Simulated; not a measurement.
# Cd2Pd6O8, PBE: a self-consistent calculation at fixed positions

Program: an electronic-structure code (development build), plane waves with its own PAW datasets. The cell is strained, with displaced atoms. It was generated, and needn't be a real material.

## Input

Lengths are in Å, energies in eV and positions fractional. Keys for the starting density, mixing and convergence are left out.

```yaml
crystal:
  lattice:
    - [5.602931, -0.051487, -0.038064]
    - [-0.051487, 5.614206, 0.063032]
    - [-0.038064, 0.063032, 5.647071]
  atoms:
    - { symbol: Cd, position: [0.989797, 0.991678, 0.005066] }
    - { symbol: Cd, position: [0.484692, 0.504482, 0.49836] }
    - { symbol: Pd, position: [0.237541, 0.988659, 0.490671] }
    - { symbol: Pd, position: [0.503721, 0.743079, 0.007563] }
    - { symbol: Pd, position: [0.758572, 0.984237, 0.510961] }
    - { symbol: Pd, position: [0.485025, 0.268241, 0.00724] }
    - { symbol: Pd, position: [0.991779, 0.502117, 0.757843] }
    - { symbol: Pd, position: [0.034089, 0.512603, 0.261547] }
    - { symbol: O, position: [0.240746, 0.226309, 0.253844] }
    - { symbol: O, position: [0.254085, 0.739006, 0.760396] }
    - { symbol: O, position: [0.759627, 0.753558, 0.259629] }
    - { symbol: O, position: [0.747723, 0.240439, 0.71148] }
    - { symbol: O, position: [0.742328, 0.751361, 0.756662] }
    - { symbol: O, position: [0.767937, 0.284018, 0.245304] }
    - { symbol: O, position: [0.2582, 0.244326, 0.735655] }
    - { symbol: O, position: [0.247656, 0.739324, 0.218942] }
kpoints:
  mp_grid: { grid: [3, 3, 3], shift: [0.0, 0.5, 0.5] }
magnetization:
  spin_polarized: false
scf:
  occupations: { method: fermi_dirac }
  lower_state_search: "off"
hamiltonian:
  pseudopotentials: { kind: paw }
  xc: pbe
basis:
  ecutwfc: 420
```

## Result

- Free energy: -62871.0653 eV per cell, -3929.4416 eV per atom (its zero depends on the PAW datasets)
- Energy extrapolated to zero smearing: -62871.0144 eV per cell
- Valence electrons: 196
- k-points at the start of the run: 14
- Spin: not polarised

Electrons near each atom are the smooth valence density's integral over a sphere (radii in Å: Cd 1.40, Pd 1.40, O 0.95). The spheres may overlap, only waves up to 11 Å⁻¹ are summed, and the values aren't ionic charges.

| Atom | Electrons |
|---|---|
| Cd 1 | 18.68 |
| Cd 2 | 18.69 |
| Pd 3 | 17.83 |
| Pd 4 | 18.04 |
| Pd 5 | 18.07 |
| Pd 6 | 17.62 |
| Pd 7 | 17.74 |
| Pd 8 | 18.27 |
| O 9 | 5.78 |
| O 10 | 5.72 |
| O 11 | 5.73 |
| O 12 | 5.72 |
| O 13 | 5.78 |
| O 14 | 5.65 |
| O 15 | 5.67 |
| O 16 | 5.91 |

Long-wave Fourier components of the smooth valence density, as its integral over the cell times exp(-iG·r), in electrons:

| h k l | d, Å | Re | Im |
|---|---|---|---|
| 0 0 1 | 5.646 | -0.79 | -2.07 |
| 0 1 0 | 5.612 | -2.97 | 5.69 |
| 1 0 0 | 5.602 | 2.38 | -4.14 |
| 0 1 1 | 4.025 | 2.49 | 1.37 |
| 1 0 -1 | 4.003 | 6.66 | 0.57 |
| 1 -1 0 | 4.001 | 9.59 | 2.82 |
| 1 0 1 | 3.950 | -3.63 | -0.77 |
| 0 1 -1 | 3.937 | 0.86 | 0.32 |
| 1 1 0 | 3.929 | 5.93 | 5.11 |
| 1 -1 -1 | 3.304 | 1.35 | -0.56 |
| 1 1 1 | 3.235 | 0.60 | -0.96 |
| 1 -1 1 | 3.226 | 0.58 | -1.99 |
| 1 1 -1 | 3.216 | -0.13 | 1.44 |
| 0 0 2 | 2.823 | 15.2 | -3.17 |

This state isn't known to be the ground state.
